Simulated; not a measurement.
# K2O4Pr2, a composed functional: a self-consistent calculation at fixed positions

Program: an electronic-structure code (development build), plane waves with its own PAW datasets. The cell is strained, with displaced atoms. It was generated, and needn't be a real material.

## Input

Lengths are in Å, energies in eV and positions fractional. Keys for the starting density, mixing and convergence are left out.

```yaml
crystal:
  lattice:
    - [5.498008, 3.184364, -0.044925]
    - [-1.808426, 3.142373, 0.005103]
    - [1.789948, 1.046856, 6.308782]
  atoms:
    - { symbol: K, position: [0.009706, 0.012504, 0.991144] }
    - { symbol: K, position: [0.505456, 0.498241, 0.999282] }
    - { symbol: O, position: [0.281382, 0.498644, 0.677298] }
    - { symbol: O, position: [0.769057, 0.016005, 0.704909] }
    - { symbol: O, position: [0.235307, 0.005839, 0.311074] }
    - { symbol: O, position: [0.714972, 0.494952, 0.320415] }
    - { symbol: Pr, position: [0.005377, 0.518367, 0.494889] }
    - { symbol: Pr, position: [0.485608, 0.998537, 0.505215] }
kpoints:
  mp_grid: { grid: [3, 5, 3], shift: [0.0, 0.5, 0.5] }
magnetization:
  spin_polarized: false
scf:
  occupations: { method: fermi_dirac }
  lower_state_search: "off"
hamiltonian:
  pseudopotentials: { kind: paw }
  xc: { exchange: b88, correlation: pbe }
basis:
  ecutwfc: 420
```

## Result

- Free energy: -19289.3490 eV per cell, -2411.1686 eV per atom (its zero depends on the PAW datasets)
- Energy extrapolated to zero smearing: -19288.9249 eV per cell
- Valence electrons: 68
- k-points at the start of the run: 23
- Spin: not polarised

Electrons near each atom are the smooth valence density's integral over a sphere (radii in Å: K 1.40, O 0.95, Pr 1.40). The spheres may overlap, only waves up to 11 Å⁻¹ are summed, and the values aren't ionic charges.

| Atom | Electrons |
|---|---|
| K 1 | 7.87 |
| K 2 | 7.88 |
| O 3 | 5.66 |
| O 4 | 5.59 |
| O 5 | 5.64 |
| O 6 | 5.61 |
| Pr 7 | 10.49 |
| Pr 8 | 10.56 |

Long-wave Fourier components of the smooth valence density, as its integral over the cell times exp(-iG·r), in electrons:

| h k l | d, Å | Re | Im |
|---|---|---|---|
| 0 0 1 | 6.323 | -14.5 | 0.63 |
| 1 0 0 | 6.050 | -1.17 | -1.44 |
| 1 0 1 | 5.244 | -0.08 | 1.67 |
| 1 0 -1 | 3.826 | 1.09 | 1.26 |
| 0 1 0 | 3.626 | 0.01 | -0.55 |
| 1 0 2 | 3.237 | -1.06 | -0.32 |
| 0 0 2 | 3.162 | 9.35 | 1.29 |
| 0 1 1 | 3.149 | 1.20 | -0.12 |
| 0 1 -1 | 3.141 | 0.72 | -1.78 |
| 2 0 1 | 3.126 | 0.10 | -1.43 |
| 1 1 0 | 3.112 | 2.05 | -0.60 |
| 1 -1 0 | 3.107 | 1.23 | -1.08 |
| 2 0 0 | 3.025 | 4.05 | -0.27 |
| 1 1 1 | 2.988 | 3.51 | 0.04 |

This state isn't known to be the ground state.
